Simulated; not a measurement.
# Ba6Ge2O2, r2SCAN: a self-consistent calculation at fixed positions

Program: an electronic-structure code (development build), plane waves with its own PAW datasets. The cell is a known structure type with other elements put in, at an estimated volume. It was generated, and needn't be a real material.

## Input

Lengths are in Å, energies in eV and positions fractional. Keys for the starting density, mixing and convergence are left out.

```yaml
crystal:
  lattice:
    - [0.0, 7.550074, 0.0]
    - [7.550074, 0.0, 0.0]
    - [3.775037, 3.775037, -5.338952]
  atoms:
    - { symbol: Ba, position: [0.25, 0.22778, 0.5] }
    - { symbol: Ba, position: [0.75, 0.77222, 0.5] }
    - { symbol: Ba, position: [0.26133, 0.26133, 0.97734] }
    - { symbol: Ba, position: [0.23867, 0.73867, 0.02266] }
    - { symbol: Ba, position: [0.73867, 0.73867, 0.02266] }
    - { symbol: Ba, position: [0.76133, 0.26133, 0.97734] }
    - { symbol: Ge, position: [0.25, 0.7501, 0.5] }
    - { symbol: Ge, position: [0.75, 0.2499, 0.5] }
    - { symbol: O, position: [0.0, 0.0, 0.0] }
    - { symbol: O, position: [0.5, 0.5, 0.0] }
kpoints:
  mp_grid: { grid: [3, 3, 4], shift: [0.5, 0.5, 0.0] }
magnetization:
  spin_polarized: false
scf:
  occupations: { method: fermi_dirac }
  lower_state_search: "off"
hamiltonian:
  pseudopotentials: { kind: paw }
  xc: r2scan
basis:
  ecutwfc: 500
```

## Result

- Free energy: -45539.3896 eV per cell, -4553.9390 eV per atom (its zero depends on the PAW datasets)
- Energy extrapolated to zero smearing: -45539.3753 eV per cell
- Valence electrons: 100
- k-points at the start of the run: 19
- Spin: not polarised

Electrons near each atom are the smooth valence density's integral over a sphere (radii in Å: Ba 1.40, Ge 1.40, O 0.95). The spheres may overlap, only waves up to 11 Å⁻¹ are summed, and the values aren't ionic charges.

| Atom | Electrons |
|---|---|
| Ba 1 | 7.41 |
| Ba 2 | 7.41 |
| Ba 3 | 7.41 |
| Ba 4 | 7.41 |
| Ba 5 | 7.41 |
| Ba 6 | 7.41 |
| Ge 7 | 12.73 |
| Ge 8 | 12.73 |
| O 9 | 5.68 |
| O 10 | 5.68 |

Long-wave Fourier components of the smooth valence density, as the integral over the cell of the density times exp(-iG·r), in electrons:

| h k l | d, Å | Re | Im |
|---|---|---|---|
| 0 1 0 | 6.165 | -0.03 | 0.00 |
| 0 1 1 | 6.165 | 0.03 | 0.00 |
| 0 0 1 | 5.339 | -0.54 | 0.00 |
| 1 1 1 | 5.339 | -0.40 | 0.00 |
| 1 -1 0 | 5.339 | -0.40 | 0.00 |
| 1 1 0 | 3.775 | 22.8 | 0.00 |
| 1 1 2 | 3.775 | 22.8 | 0.00 |
| 1 -1 1 | 3.775 | 22.8 | 0.00 |
| 1 -1 -1 | 3.775 | 22.8 | 0.00 |
| 0 2 1 | 3.775 | 22.4 | 0.00 |
| 2 0 1 | 3.775 | 22.7 | 0.00 |
| 0 1 2 | 3.220 | 4.32 | 0.00 |
| 0 1 -1 | 3.220 | -4.32 | 0.00 |
| 1 2 1 | 3.219 | 2.08 | 0.00 |

This state isn't known to be the ground state.
